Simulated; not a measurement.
# In2Li2S4, revPBE0: a self-consistent calculation at fixed positions

Program: an electronic-structure code (development build), plane waves with its own PAW datasets. The cell is a known structure type with other elements put in, at an estimated volume. It was generated, and needn't be a real material.

## Input

Lengths are in Å, energies in eV and positions fractional. Keys for the starting density, mixing and convergence are left out.

```yaml
crystal:
  lattice:
    - [0.0, 5.128464, 0.0]
    - [5.128464, 0.0, 0.0]
    - [2.564232, 2.564232, -5.475204]
  atoms:
    - { symbol: In, position: [0.0, 0.0, 0.0] }
    - { symbol: In, position: [0.75, 0.25, 0.5] }
    - { symbol: Li, position: [0.5, 0.5, 0.0] }
    - { symbol: Li, position: [0.25, 0.75, 0.5] }
    - { symbol: S, position: [0.25, 0.25, 0.5] }
    - { symbol: S, position: [0.0, 0.5, 0.0] }
    - { symbol: S, position: [0.5, 0.0, 0.0] }
    - { symbol: S, position: [0.75, 0.75, 0.5] }
kpoints:
  mp_grid: { grid: [2, 2, 2], shift: [0, 0, 0] }
magnetization:
  spin_polarized: false
scf:
  occupations: { method: fermi_dirac }
hamiltonian:
  pseudopotentials: { kind: paw }
  xc: revpbe0
basis:
  ecutwfc: 420
```

## Result

The hybrid ran on the mesh above. Its free energy and density were then corrected to a 4×4×4 mesh, by adding the change that a revPBE run showed between the two meshes.

- Free energy: -15246.9158 eV per cell, -1905.8645 eV per atom (its zero depends on the PAW datasets)
- Valence electrons: 56
- k-points at the start of the run: 4
- Spin: not polarised

Electrons near each atom are the smooth valence density's integral over a sphere (radii in Å: In 1.40, Li 1.40, S 1.32). The spheres may overlap, only waves up to 11 Å⁻¹ are summed, and the values aren't ionic charges.

| Atom | Electrons |
|---|---|
| In 1 | 11.34 |
| In 2 | 11.34 |
| Li 3 | 2.72 |
| Li 4 | 2.72 |
| S 5 | 5.43 |
| S 6 | 5.43 |
| S 7 | 5.43 |
| S 8 | 5.43 |

Long-wave Fourier components of the smooth valence density, as the integral over the cell of the density times exp(-iG·r), in electrons:

| h k l | d, Å | Re | Im |
|---|---|---|---|
| 0 1 0 | 4.644 | 7.58 | -7.58 |
| 0 1 1 | 4.644 | 7.58 | 7.58 |
| 1 0 0 | 4.644 | 7.58 | 7.58 |
| 1 0 1 | 4.644 | 7.58 | -7.58 |
| 1 1 0 | 3.023 | 7.90 | 0.00 |
| 1 1 2 | 3.023 | 7.90 | 0.00 |
| 1 -1 1 | 3.023 | 7.90 | 0.00 |
| 1 -1 -1 | 3.023 | 7.90 | 0.00 |
| 0 1 2 | 2.974 | 5.51 | -5.51 |
| 0 1 -1 | 2.974 | 5.51 | 5.51 |
| 1 0 2 | 2.974 | 5.51 | 5.51 |
| 1 0 -1 | 2.974 | 5.51 | -5.51 |
| 0 0 2 | 2.738 | 26.3 | 0.00 |
| 0 2 1 | 2.564 | 23.9 | 0.00 |

This state isn't known to be the ground state.
